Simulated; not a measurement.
# Pd5Ce, PBE: a self-consistent calculation at fixed positions

Program: an electronic-structure code (development build), plane waves with its own PAW datasets. The cell is a known structure type with other elements put in, then strained and with its atoms displaced. It was generated, and needn't be a real material.

## Input

Lengths are in Å, energies in eV and positions fractional. Keys for the starting density, mixing and convergence are left out.

```yaml
crystal:
  lattice:
    - [5.249751, -0.021291, 0.000672]
    - [-2.643314, 4.499639, 0.023555]
    - [0.000548, 0.022516, 4.330689]
  atoms:
    - { symbol: Pd, position: [0.510403, 0.007662, 0.483635] }
    - { symbol: Pd, position: [0.476291, 0.568231, 0.474005] }
    - { symbol: Pd, position: [0.992141, 0.445901, 0.581899] }
    - { symbol: Ce, position: [0.016879, 0.062514, 0.025417] }
    - { symbol: Pd, position: [0.295025, 0.64157, 0.984916] }
    - { symbol: Pd, position: [0.664211, 0.323035, 0.025208] }
kpoints:
  mp_grid: { grid: [4, 4, 4], shift: [0.0, 0.0, 0.5] }
magnetization:
  spin_polarized: false
scf:
  occupations: { method: fermi_dirac }
  lower_state_search: "off"
hamiltonian:
  pseudopotentials: { kind: paw }
  xc: pbe
basis:
  ecutwfc: 420
```

## Result

- Free energy: -41438.6771 eV per cell, -6906.4462 eV per atom (its zero depends on the PAW datasets)
- Energy extrapolated to zero smearing: -41438.5550 eV per cell
- Valence electrons: 102
- k-points at the start of the run: 32
- Spin: not polarised

Electrons near each atom are the smooth valence density's integral over a sphere (radii in Å: Pd 1.40, Ce 1.40). The spheres may overlap, only waves up to 11 Å⁻¹ are summed, and the values aren't ionic charges.

| Atom | Electrons |
|---|---|
| Pd 1 | 17.81 |
| Pd 2 | 17.88 |
| Pd 3 | 17.96 |
| Ce 4 | 9.42 |
| Pd 5 | 17.87 |
| Pd 6 | 17.57 |

Long-wave Fourier components of the smooth valence density, as its integral over the cell times exp(-iG·r), in electrons:

| h k l | d, Å | Re | Im |
|---|---|---|---|
| 1 -1 0 | 4.548 | -25.6 | 14.4 |
| 1 0 0 | 4.516 | -18.7 | -2.78 |
| 0 1 0 | 4.489 | -21.4 | -4.21 |
| 0 0 1 | 4.330 | -5.31 | 1.20 |
| 1 -1 -1 | 3.144 | 6.37 | -2.00 |
| 1 0 1 | 3.134 | 10.7 | 7.63 |
| 0 1 1 | 3.133 | 0.20 | -9.75 |
| 1 -1 1 | 3.128 | 0.48 | -14.9 |
| 1 0 -1 | 3.117 | 6.41 | -10.3 |
| 0 1 -1 | 3.100 | 0.44 | 1.52 |
| 2 -1 0 | 2.625 | 16.0 | -1.68 |
| 1 -2 0 | 2.609 | 15.5 | -14.9 |
| 1 1 0 | 2.591 | 12.6 | -2.37 |
| 2 -2 0 | 2.274 | 14.9 | 4.03 |

This state isn't known to be the ground state.
